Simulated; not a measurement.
# Pt2Au, PBE: a self-consistent calculation at fixed positions

Program: an electronic-structure code (development build), plane waves with its own PAW datasets. The cell is a crystal's, with a point defect. It was generated, and needn't be a real material.

## Input

Lengths are in Å, energies in eV and positions fractional. Keys for the starting density, mixing and convergence are left out.

```yaml
crystal:
  lattice:
    - [1.643847, 2.838973, 0.007867]
    - [-1.635656, 2.834243, 0.004797]
    - [0.004841, 0.011528, 5.167481]
  atoms:
    - { symbol: Pt, position: [0.324687, 0.324156, 0.23949] }
    - { symbol: Pt, position: [0.65862, 0.661428, 0.763057] }
    - { symbol: Au, position: [0.942939, 0.983362, 0.470732] }
kpoints:
  mp_grid: { grid: [6, 6, 4], shift: [0.5, 0.5, 0.5] }
magnetization:
  spin_polarized: false
scf:
  occupations: { method: fermi_dirac }
  lower_state_search: "off"
hamiltonian:
  pseudopotentials: { kind: paw }
  xc: pbe
basis:
  ecutwfc: 420
```

## Result

- Free energy: -38188.1036 eV per cell, -12729.3679 eV per atom (its zero depends on the PAW datasets)
- Energy extrapolated to zero smearing: -38188.0703 eV per cell
- Valence electrons: 55
- k-points at the start of the run: 72
- Spin: not polarised

Electrons near each atom are the smooth valence density's integral over a sphere (radii in Å: Pt 1.40, Au 1.40). The spheres may overlap, only waves up to 11 Å⁻¹ are summed, and the values aren't ionic charges.

| Atom | Electrons |
|---|---|
| Pt 1 | 17.82 |
| Pt 2 | 17.22 |
| Au 3 | 19.37 |

Long-wave Fourier components of the smooth valence density, as its integral over the cell times exp(-iG·r), in electrons:

| h k l | d, Å | Re | Im |
|---|---|---|---|
| 0 0 1 | 5.167 | -13.4 | -2.89 |
| 1 0 0 | 2.843 | 0.14 | 3.31 |
| 1 1 0 | 2.837 | -0.58 | 3.91 |
| 0 1 0 | 2.836 | 0.97 | 0.67 |
| 0 0 2 | 2.584 | -9.03 | 3.92 |
| 1 0 1 | 2.495 | -24.2 | -5.68 |
| 1 1 1 | 2.491 | 6.90 | -4.51 |
| 1 0 -1 | 2.487 | 5.27 | -0.81 |
| 0 1 1 | 2.487 | -25.2 | -3.33 |
| 0 1 -1 | 2.485 | 5.25 | 1.54 |
| 1 1 -1 | 2.482 | -24.8 | -4.29 |
| 1 0 2 | 1.916 | 9.28 | 4.54 |
| 1 1 2 | 1.914 | 11.8 | 5.40 |
| 0 1 2 | 1.910 | 10.0 | 3.10 |

This state isn't known to be the ground state.
